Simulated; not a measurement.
# Pb3Cl8, PBE: a self-consistent calculation at fixed positions

Program: an electronic-structure code (development build), plane waves with its own PAW datasets. The cell is a crystal's, with a point defect. It was generated, and needn't be a real material.

## Input

Lengths are in Å, energies in eV and positions fractional. Keys for the starting density, mixing and convergence are left out.

```yaml
crystal:
  lattice:
    - [8.900836, 0.462749, 0.001709]
    - [0.389877, 7.557655, -0.123402]
    - [0.000856, -0.073396, 4.617952]
  atoms:
    - { symbol: Pb, position: [0.098477, 0.259919, 0.259902] }
    - { symbol: Pb, position: [0.9097, 0.757045, 0.780835] }
    - { symbol: Pb, position: [0.603854, 0.251929, 0.772218] }
    - { symbol: Cl, position: [0.083019, 0.866404, 0.209766] }
    - { symbol: Cl, position: [0.903652, 0.173498, 0.75416] }
    - { symbol: Cl, position: [0.576959, 0.638408, 0.74797] }
    - { symbol: Cl, position: [0.413758, 0.360262, 0.23186] }
    - { symbol: Cl, position: [0.828682, 0.467183, 0.261689] }
    - { symbol: Cl, position: [0.163317, 0.495234, 0.764884] }
    - { symbol: Cl, position: [0.330876, 0.025794, 0.708753] }
    - { symbol: Cl, position: [0.674773, 0.974104, 0.209897] }
kpoints:
  mp_grid: { grid: [2, 3, 4], shift: [0.0, 0.5, 0.0] }
magnetization:
  spin_polarized: false
scf:
  occupations: { method: fermi_dirac }
  lower_state_search: "off"
hamiltonian:
  pseudopotentials: { kind: paw }
  xc: pbe
basis:
  ecutwfc: 420
```

## Result

- Free energy: -44363.3778 eV per cell, -4033.0343 eV per atom (its zero depends on the PAW datasets)
- Energy extrapolated to zero smearing: -44363.1844 eV per cell
- Valence electrons: 98
- k-points at the start of the run: 14
- Spin: not polarised

Electrons near each atom are the smooth valence density's integral over a sphere (radii in Å: Pb 1.40, Cl 1.28). The spheres may overlap, only waves up to 11 Å⁻¹ are summed, and the values aren't ionic charges.

| Atom | Electrons |
|---|---|
| Pb 1 | 11.74 |
| Pb 2 | 11.73 |
| Pb 3 | 11.73 |
| Cl 4 | 6.15 |
| Cl 5 | 6.20 |
| Cl 6 | 6.01 |
| Cl 7 | 6.12 |
| Cl 8 | 6.16 |
| Cl 9 | 6.14 |
| Cl 10 | 6.02 |
| Cl 11 | 6.09 |

Long-wave Fourier components of the smooth valence density, as its integral over the cell times exp(-iG·r), in electrons:

| h k l | d, Å | Re | Im |
|---|---|---|---|
| 1 0 0 | 8.865 | 10.8 | 7.49 |
| 0 1 0 | 7.524 | -1.34 | -14.5 |
| 1 1 0 | 6.053 | -4.95 | 8.55 |
| 1 -1 0 | 5.465 | 6.48 | -7.41 |
| 0 0 1 | 4.616 | 4.81 | 9.93 |
| 2 0 0 | 4.433 | 8.88 | -9.24 |
| 1 0 1 | 4.099 | -8.48 | -4.73 |
| 1 0 -1 | 4.090 | 10.2 | 10.2 |
| 2 1 0 | 4.004 | -12.4 | 0.35 |
| 0 1 -1 | 3.993 | 8.67 | 2.08 |
| 0 1 1 | 3.879 | -7.42 | 1.57 |
| 0 2 0 | 3.762 | -14.2 | 4.92 |
| 1 1 -1 | 3.714 | 11.8 | 0.72 |
| 2 -1 0 | 3.658 | 9.46 | 1.12 |

This state isn't known to be the ground state.
